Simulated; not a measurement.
# Si2Zn2P4, r2SCAN: a self-consistent calculation at fixed positions

Program: an electronic-structure code (development build), plane waves with its own PAW datasets. The cell is a known structure type with other elements put in, at an estimated volume. It was generated, and needn't be a real material.

## Input

Lengths are in Å, energies in eV and positions fractional. Keys for the starting density, mixing and convergence are left out.

```yaml
crystal:
  lattice:
    - [0.0, 5.341768, 0.0]
    - [5.341768, 0.0, 0.0]
    - [2.670884, 2.670884, -5.2635]
  atoms:
    - { symbol: Si, position: [0.5, 0.5, 0.0] }
    - { symbol: Si, position: [0.25, 0.75, 0.5] }
    - { symbol: Zn, position: [0.0, 0.0, 0.0] }
    - { symbol: Zn, position: [0.75, 0.25, 0.5] }
    - { symbol: P, position: [0.375, 0.389, 0.75] }
    - { symbol: P, position: [0.611, 0.125, 0.25] }
    - { symbol: P, position: [0.875, 0.861, 0.75] }
    - { symbol: P, position: [0.139, 0.625, 0.25] }
kpoints:
  mp_grid: { grid: [4, 4, 4], shift: [0.0, 0.0, 0.0] }
magnetization:
  spin_polarized: false
scf:
  occupations: { method: gaussian, width: 0.0289 }
  lower_state_search: "off"
hamiltonian:
  pseudopotentials: { kind: paw }
  xc: r2scan
basis:
  ecutwfc: 500
```

## Result

- Free energy: -10969.3507 eV per cell, -1371.1688 eV per atom (its zero depends on the PAW datasets)
- Energy extrapolated to zero smearing: -10969.3507 eV per cell
- Valence electrons: 52
- k-points at the start of the run: 13
- Spin: not polarised

Electrons near each atom are the smooth valence density's integral over a sphere (radii in Å: Si 1.40, Zn 1.40, P 1.39). The spheres may overlap, only waves up to 11 Å⁻¹ are summed, and the values aren't ionic charges.

| Atom | Electrons |
|---|---|
| Si 1 | 3.69 |
| Si 2 | 3.69 |
| Zn 3 | 11.64 |
| Zn 4 | 11.64 |
| P 5 | 4.81 |
| P 6 | 4.81 |
| P 7 | 4.81 |
| P 8 | 4.81 |

Long-wave Fourier components of the smooth valence density, as its integral over the cell times exp(-iG·r), in electrons:

| h k l | d, Å | Re | Im |
|---|---|---|---|
| 0 1 0 | 4.764 | 7.47 | -7.47 |
| 0 1 1 | 4.764 | 7.47 | 7.47 |
| 1 0 0 | 4.764 | 7.47 | 7.47 |
| 1 0 1 | 4.764 | 7.47 | -7.47 |
| 1 1 0 | 3.069 | 19.3 | 7.64 |
| 1 1 2 | 3.069 | 19.3 | -7.64 |
| 1 -1 1 | 3.069 | 19.3 | 7.64 |
| 1 -1 -1 | 3.069 | 19.3 | -7.64 |
| 0 1 2 | 2.933 | 7.66 | -7.66 |
| 0 1 -1 | 2.933 | 7.66 | 7.66 |
| 1 0 2 | 2.933 | 7.66 | 7.66 |
| 1 0 -1 | 2.933 | 7.66 | -7.66 |
| 0 2 1 | 2.671 | 11.8 | 0.00 |
| 2 0 1 | 2.671 | 11.8 | 0.00 |

This state isn't known to be the ground state.
